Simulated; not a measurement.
# BaPtGe3, PBE: a self-consistent calculation at fixed positions

Program: an electronic-structure code (development build), plane waves with its own PAW datasets. The cell matches entry 8102935 of the Crystallography Open Database, at 1.028 times its volume per atom.

## Input

Lengths are in Å, energies in eV and positions fractional. Keys for the starting density, mixing and convergence are left out.

```yaml
crystal:
  lattice:
    - [0.0, 4.605511, 0.0]
    - [4.605511, 0.0, 0.0]
    - [2.302755, 2.302755, -5.164044]
  atoms:
    - { symbol: Ba, position: [0.0, 0.0, 0.0] }
    - { symbol: Pt, position: [0.6479, 0.6479, 0.7042] }
    - { symbol: Ge, position: [0.4004, 0.4004, 0.1992] }
    - { symbol: Ge, position: [0.7537, 0.2537, 0.4926] }
    - { symbol: Ge, position: [0.2537, 0.7537, 0.4926] }
kpoints:
  mp_grid: { grid: [4, 4, 4], shift: [0.0, 0.0, 0.0] }
magnetization:
  spin_polarized: false
scf:
  occupations: { method: fermi_dirac }
  lower_state_search: "off"
hamiltonian:
  pseudopotentials: { kind: paw }
  xc: pbe
basis:
  ecutwfc: 420
```

## Result

- Free energy: -31360.8524 eV per cell, -6272.1705 eV per atom (its zero depends on the PAW datasets)
- Energy extrapolated to zero smearing: -31360.8262 eV per cell
- Valence electrons: 70
- k-points at the start of the run: 13
- Spin: not polarised

Electrons near each atom are the smooth valence density's integral over a sphere (radii in Å: Ba 1.40, Pt 1.40, Ge 1.40). The spheres may overlap, only waves up to 11 Å⁻¹ are summed, and the values aren't ionic charges.

| Atom | Electrons |
|---|---|
| Ba 1 | 7.37 |
| Pt 2 | 17.17 |
| Ge 3 | 12.92 |
| Ge 4 | 12.97 |
| Ge 5 | 12.97 |

Long-wave Fourier components of the smooth valence density, as its integral over the cell times exp(-iG·r), in electrons:

| h k l | d, Å | Re | Im |
|---|---|---|---|
| 0 0 1 | 5.164 | -17.9 | 1.84 |
| 0 1 0 | 4.206 | -11.9 | 4.45 |
| 1 0 0 | 4.206 | -11.9 | 4.45 |
| 0 1 1 | 4.206 | -11.9 | -4.45 |
| 1 0 1 | 4.206 | -11.9 | -4.45 |
| 1 1 1 | 3.257 | 5.46 | 0.00 |
| 1 -1 0 | 3.257 | 5.46 | 0.00 |
| 0 1 2 | 2.757 | 15.0 | 5.33 |
| 0 1 -1 | 2.757 | 15.0 | -5.33 |
| 1 0 2 | 2.757 | 15.0 | 5.33 |
| 1 0 -1 | 2.757 | 15.0 | -5.33 |
| 1 -1 1 | 2.755 | 21.2 | 1.67 |
| 1 -1 -1 | 2.755 | 21.2 | -1.67 |
| 1 1 0 | 2.755 | 21.2 | -1.67 |

This state isn't known to be the ground state.
